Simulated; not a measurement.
# GaP, PBE: a self-consistent calculation at fixed positions

Program: an electronic-structure code (development build), plane waves with its own PAW datasets. The cell is a known structure type with other elements put in, at an estimated volume. It was generated, and needn't be a real material.

## Input

Lengths are in Å, energies in eV and positions fractional. Keys for the starting density, mixing and convergence are left out.

```yaml
crystal:
  lattice:
    - [0.0, 3.574517, 0.0]
    - [3.574517, 0.0, 0.0]
    - [1.787258, 1.787258, -2.78189]
  atoms:
    - { symbol: Ga, position: [0.0, 0.0, 0.0] }
    - { symbol: P, position: [0.428, 0.428, 0.144] }
kpoints:
  mp_grid: { grid: [6, 6, 6], shift: [0.0, 0.0, 0.5] }
magnetization:
  spin_polarized: false
scf:
  occupations: { method: fermi_dirac }
  lower_state_search: "off"
hamiltonian:
  pseudopotentials: { kind: paw }
  xc: pbe
basis:
  ecutwfc: 420
```

## Result

- Free energy: -4538.7969 eV per cell, -2269.3984 eV per atom (its zero depends on the PAW datasets)
- Energy extrapolated to zero smearing: -4538.7847 eV per cell
- Valence electrons: 18
- k-points at the start of the run: 28
- Spin: not polarised

Electrons near each atom are the smooth valence density's integral over a sphere (radii in Å: Ga 1.40, P 1.39). The spheres may overlap, only waves up to 11 Å⁻¹ are summed, and the values aren't ionic charges.

| Atom | Electrons |
|---|---|
| Ga 1 | 12.06 |
| P 2 | 4.57 |

Long-wave Fourier components of the smooth valence density, as its integral over the cell times exp(-iG·r), in electrons:

| h k l | d, Å | Re | Im |
|---|---|---|---|
| 0 1 0 | 3.007 | 7.44 | -0.82 |
| 0 1 1 | 3.007 | 7.44 | 0.82 |
| 1 0 0 | 3.007 | 7.44 | -0.82 |
| 1 0 1 | 3.007 | 7.44 | 0.82 |
| 0 0 1 | 2.782 | 9.56 | -1.13 |
| 1 1 1 | 2.528 | 9.27 | 0.00 |
| 1 -1 0 | 2.528 | 9.27 | 0.00 |
| 1 1 0 | 1.871 | 6.64 | 0.08 |
| 1 1 2 | 1.871 | 6.64 | -0.08 |
| 1 -1 1 | 1.871 | 6.64 | -0.08 |
| 1 -1 -1 | 1.871 | 6.64 | 0.08 |
| 0 2 1 | 1.787 | 6.35 | 0.00 |
| 2 0 1 | 1.787 | 6.35 | 0.00 |
| 0 1 2 | 1.646 | 5.89 | -0.13 |

This state isn't known to be the ground state.
